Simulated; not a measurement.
# Sm4Zn4As6, a composed functional: a self-consistent calculation at fixed positions

Program: an electronic-structure code (development build), plane waves with its own PAW datasets. The cell is a known structure type with other elements put in, at an estimated volume. It was generated, and needn't be a real material.

## Input

Lengths are in Å, energies in eV and positions fractional. Keys for the starting density, mixing and convergence are left out.

```yaml
crystal:
  lattice:
    - [0.0, 4.168882, 0.0]
    - [7.853761, -2.084441, 0.0]
    - [-0.931458, 2.084441, -9.346427]
  atoms:
    - { symbol: Sm, position: [0.26674, 0.86919, 0.33571] }
    - { symbol: Sm, position: [0.73326, 0.13081, 0.66429] }
    - { symbol: Sm, position: [0.39395, 0.73768, 0.94978] }
    - { symbol: Sm, position: [0.60605, 0.26232, 0.05022] }
    - { symbol: Zn, position: [0.04012, 0.76594, 0.6857] }
    - { symbol: Zn, position: [0.95988, 0.23406, 0.3143] }
    - { symbol: Zn, position: [0.41019, 0.47324, 0.65286] }
    - { symbol: Zn, position: [0.58981, 0.52676, 0.34714] }
    - { symbol: As, position: [0.07743, 0.02999, 0.87513] }
    - { symbol: As, position: [0.92257, 0.97001, 0.12487] }
    - { symbol: As, position: [0.15341, 0.50649, 0.19967] }
    - { symbol: As, position: [0.84659, 0.49351, 0.80033] }
    - { symbol: As, position: [0.38709, 0.2341, 0.45992] }
    - { symbol: As, position: [0.61291, 0.7659, 0.54008] }
kpoints:
  mp_grid: { grid: [5, 3, 2], shift: [0.0, 0.0, 0.5] }
magnetization:
  spin_polarized: false
scf:
  occupations: { method: fermi_dirac }
  lower_state_search: "off"
hamiltonian:
  pseudopotentials: { kind: paw }
  xc: { exchange: { rpw86: 0.76, b88: 0.24 }, correlation: pbesol }
basis:
  ecutwfc: 420
```

## Result

- Free energy: -75966.9096 eV per cell, -5426.2078 eV per atom (its zero depends on the PAW datasets)
- Energy extrapolated to zero smearing: -75965.7940 eV per cell
- Valence electrons: 202
- k-points at the start of the run: 15
- Spin: not polarised

Electrons near each atom are the smooth valence density's integral over a sphere (radii in Å: Sm 1.40, Zn 1.40, As 1.40). The spheres may overlap, only waves up to 11 Å⁻¹ are summed, and the values aren't ionic charges.

| Atom | Electrons |
|---|---|
| Sm 1 | 13.75 |
| Sm 2 | 13.75 |
| Sm 3 | 13.72 |
| Sm 4 | 13.72 |
| Zn 5 | 11.45 |
| Zn 6 | 11.45 |
| Zn 7 | 11.41 |
| Zn 8 | 11.41 |
| As 9 | 14.26 |
| As 10 | 14.26 |
| As 11 | 14.30 |
| As 12 | 14.30 |
| As 13 | 14.34 |
| As 14 | 14.34 |

Long-wave Fourier components of the smooth valence density, as its integral over the cell times exp(-iG·r), in electrons:

| h k l | d, Å | Re | Im |
|---|---|---|---|
| 0 0 1 | 9.346 | -7.76 | 0.00 |
| 0 1 0 | 7.815 | -0.33 | 0.00 |
| 0 1 -1 | 6.311 | 18.1 | 0.00 |
| 0 1 1 | 5.723 | -2.44 | 0.00 |
| 0 0 2 | 4.673 | -11.3 | 0.00 |
| 0 1 -2 | 4.198 | 18.3 | 0.00 |
| 1 0 0 | 3.959 | -0.58 | 0.00 |
| 1 -1 1 | 3.959 | -0.58 | 0.00 |
| 1 0 1 | 3.917 | 7.11 | 0.00 |
| 1 -1 0 | 3.917 | 7.11 | 0.00 |
| 0 2 0 | 3.908 | -1.26 | 0.00 |
| 0 1 2 | 3.846 | 18.2 | 0.00 |
| 0 2 -1 | 3.740 | 8.79 | 0.00 |
| 0 2 1 | 3.484 | 34.4 | 0.00 |

This state isn't known to be the ground state.
